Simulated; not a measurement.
# Ir2Sm, r2SCAN: a self-consistent calculation at fixed positions

Program: an electronic-structure code (development build), plane waves with its own PAW datasets. The cell is a known structure type with other elements put in, at an estimated volume. It was generated, and needn't be a real material.

## Input

Lengths are in Å, energies in eV and positions fractional. Keys for the starting density, mixing and convergence are left out.

```yaml
crystal:
  lattice:
    - [4.599189, 0.0, 0.0]
    - [-2.299594, 3.983017, 0.0]
    - [0.0, 0.0, 3.006492]
  atoms:
    - { symbol: Ir, position: [0.3333, 0.6667, 0.45] }
    - { symbol: Ir, position: [0.6667, 0.3333, 0.55] }
    - { symbol: Sm, position: [0.0, 0.0, 0.0] }
kpoints:
  mp_grid: { grid: [5, 5, 6], shift: [0.0, 0.0, 0.5] }
magnetization:
  spin_polarized: false
scf:
  occupations: { method: cold, width: 0.1067 }
hamiltonian:
  pseudopotentials: { kind: paw }
  xc: r2scan
basis:
  ecutwfc: 500
```

## Result

- Free energy: -32151.1968 eV per cell, -10717.0656 eV per atom (its zero depends on the PAW datasets)
- Energy extrapolated to zero smearing: -32151.2023 eV per cell
- Valence electrons: 50
- k-points at the start of the run: 45
- Spin: not polarised

Electrons near each atom are the smooth valence density's integral over a sphere (radii in Å: Ir 1.40, Sm 1.40). The spheres may overlap, only waves up to 11 Å⁻¹ are summed, and the values aren't ionic charges.

| Atom | Electrons |
|---|---|
| Ir 1 | 16.00 |
| Ir 2 | 16.00 |
| Sm 3 | 13.93 |

Long-wave Fourier components of the smooth valence density, as its integral over the cell times exp(-iG·r), in electrons:

| h k l | d, Å | Re | Im |
|---|---|---|---|
| 1 0 0 | 3.983 | -1.53 | 0.00 |
| 0 1 0 | 3.983 | -1.53 | 0.00 |
| 1 -1 0 | 3.983 | -1.54 | 0.00 |
| 0 0 1 | 3.006 | -10.3 | 0.00 |
| 1 0 1 | 2.400 | 9.88 | 0.00 |
| 1 0 -1 | 2.400 | 18.0 | 0.00 |
| 0 1 1 | 2.400 | 18.0 | 0.00 |
| 0 1 -1 | 2.400 | 9.88 | 0.00 |
| 1 -1 1 | 2.400 | 18.0 | 0.00 |
| 1 -1 -1 | 2.400 | 9.88 | 0.00 |
| 1 1 0 | 2.300 | 20.6 | 0.00 |
| 1 -2 0 | 2.300 | 20.6 | 0.00 |
| 2 -1 0 | 2.300 | 20.6 | 0.00 |
| 2 0 0 | 1.992 | -0.61 | 0.00 |

This state isn't known to be the ground state.
